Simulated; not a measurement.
# Nb8, PBE: a self-consistent calculation at fixed positions

Program: an electronic-structure code (development build), plane waves with its own PAW datasets. The cell is strained, with displaced atoms. It was generated, and needn't be a real material.

## Input

Lengths are in Å, energies in eV and positions fractional. Keys for the starting density, mixing and convergence are left out.

```yaml
crystal:
  lattice:
    - [-1.70014, 1.653079, 5.059017]
    - [3.414266, -3.410634, 3.412166]
    - [1.627963, 4.984542, 1.653845]
  atoms:
    - { symbol: Nb, position: [0.008142, 0.007007, 0.989659] }
    - { symbol: Nb, position: [0.51947, 0.97908, 0.500496] }
    - { symbol: Nb, position: [0.988825, 0.499454, 0.003563] }
    - { symbol: Nb, position: [0.482842, 0.489135, 0.509269] }
    - { symbol: Nb, position: [0.507815, 0.25477, 0.001355] }
    - { symbol: Nb, position: [0.006045, 0.247804, 0.489992] }
    - { symbol: Nb, position: [0.492291, 0.759865, 0.005112] }
    - { symbol: Nb, position: [0.985734, 0.756445, 0.487315] }
kpoints:
  mp_grid: { grid: [4, 3, 4], shift: [0.5, 0.0, 0.0] }
magnetization:
  spin_polarized: false
scf:
  occupations: { method: fermi_dirac }
  lower_state_search: "off"
hamiltonian:
  pseudopotentials: { kind: paw }
  xc: pbe
basis:
  ecutwfc: 420
```

## Result

- Free energy: -36417.9325 eV per cell, -4552.2416 eV per atom (its zero depends on the PAW datasets)
- Energy extrapolated to zero smearing: -36417.7121 eV per cell
- Valence electrons: 104
- k-points at the start of the run: 24
- Spin: not polarised

Electrons near each atom are the smooth valence density's integral over a sphere (radii in Å: Nb 1.40). The spheres may overlap, only waves up to 11 Å⁻¹ are summed, and the values aren't ionic charges.

| Atom | Electrons |
|---|---|
| Nb 1 | 11.39 |
| Nb 2 | 11.44 |
| Nb 3 | 11.39 |
| Nb 4 | 11.36 |
| Nb 5 | 11.39 |
| Nb 6 | 11.36 |
| Nb 7 | 11.38 |
| Nb 8 | 11.45 |

Long-wave Fourier components of the smooth valence density, as its integral over the cell times exp(-iG·r), in electrons:

| h k l | d, Å | Re | Im |
|---|---|---|---|
| 0 1 0 | 5.562 | 0.84 | 0.14 |
| 1 0 0 | 4.771 | 0.07 | 0.86 |
| 1 0 1 | 4.720 | 0.06 | -1.65 |
| 0 0 1 | 4.693 | 0.04 | -0.79 |
| 1 1 0 | 4.293 | -0.24 | -0.05 |
| 0 1 -1 | 4.254 | -0.63 | -1.29 |
| 1 -1 1 | 3.609 | -2.77 | -2.03 |
| 1 1 1 | 3.588 | 1.15 | -1.55 |
| 1 -1 0 | 3.190 | 0.62 | 1.58 |
| 0 1 1 | 3.159 | 0.17 | -0.62 |
| 1 1 -1 | 2.867 | 1.07 | -3.13 |
| 1 2 0 | 2.782 | 0.10 | -3.88 |
| 0 2 0 | 2.781 | -0.22 | 3.43 |
| 0 2 -1 | 2.776 | 0.22 | -3.90 |

This state isn't known to be the ground state.
